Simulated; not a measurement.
# O2NdRb, a composed functional: a self-consistent calculation at fixed positions

Program: an electronic-structure code (development build), plane waves with its own PAW datasets. The cell is a known structure type with other elements put in, at an estimated volume. It was generated, and needn't be a real material.

## Input

Lengths are in Å, energies in eV and positions fractional. Keys for the starting density, mixing and convergence are left out.

```yaml
crystal:
  lattice:
    - [3.501074, 0.0, 0.0]
    - [-1.750537, 3.032022, 0.0]
    - [-1.750537, 1.010674, 6.562403]
  atoms:
    - { symbol: O, position: [0.223, 0.777, 0.669] }
    - { symbol: O, position: [0.777, 0.223, 0.331] }
    - { symbol: Nd, position: [0.5, 0.5, 0.5], spin: 3.0 }
    - { symbol: Rb, position: [0.0, 0.0, 0.0] }
kpoints:
  mp_grid: { grid: [6, 6, 3], shift: [0, 0, 0] }
magnetization:
  spin_polarized: true
scf:
  occupations: { method: methfessel_paxton, width: 0.2322 }
hamiltonian:
  pseudopotentials: { kind: paw }
  xc: { exchange: pbe, correlation: pbe, exx: { coeff: 0.362 } }
basis:
  ecutwfc: 420
```

## Result

- Free energy: -11744.1523 eV per cell, -2936.0381 eV per atom (its zero depends on the PAW datasets)
- Energy extrapolated to zero smearing: -11744.1523 eV per cell
- Valence electrons: 35
- k-points at the start of the run: 34
- Spin: collinear
- Total spin moment of the cell: about 3.0 μB

Electrons near each atom are the smooth valence density's integral over a sphere (radii in Å: O 0.95, Nd 1.40, Rb 1.40). The spheres may overlap, only waves up to 11 Å⁻¹ are summed, and the values aren't ionic charges. The spin moments are the program's own, from other spheres that don't overlap.

| Atom | Electrons | Spin moment, μB |
|---|---|---|
| O 1 | 5.76 | -0.02 |
| O 2 | 5.76 | -0.02 |
| Nd 3 | 11.71 | 2.88 |
| Rb 4 | 7.51 | 0.00 |

Long-wave Fourier components of the smooth valence density, as its integral over the cell times exp(-iG·r), in electrons:

| h k l | d, Å | Re | Im |
|---|---|---|---|
| 0 0 1 | 6.562 | -9.94 | 0.00 |
| 0 0 2 | 3.281 | 6.70 | 0.00 |
| 0 1 0 | 2.997 | -0.80 | 0.00 |
| 1 0 0 | 2.997 | -0.80 | 0.00 |
| 1 -1 -1 | 2.997 | -0.80 | 0.00 |
| 1 0 -1 | 2.898 | 1.71 | 0.00 |
| 1 -1 0 | 2.898 | 1.71 | 0.00 |
| 0 1 1 | 2.898 | 1.71 | 0.00 |
| 1 0 1 | 2.582 | 15.2 | 0.00 |
| 1 -1 -2 | 2.582 | 15.2 | 0.00 |
| 0 1 -1 | 2.582 | 15.2 | 0.00 |
| 1 0 -2 | 2.402 | 3.89 | 0.00 |
| 1 -1 1 | 2.402 | 3.89 | 0.00 |
| 0 1 2 | 2.402 | 3.89 | 0.00 |

This state isn't known to be the ground state. An open f shell has many self-consistent states, and a run often ends in a higher one.
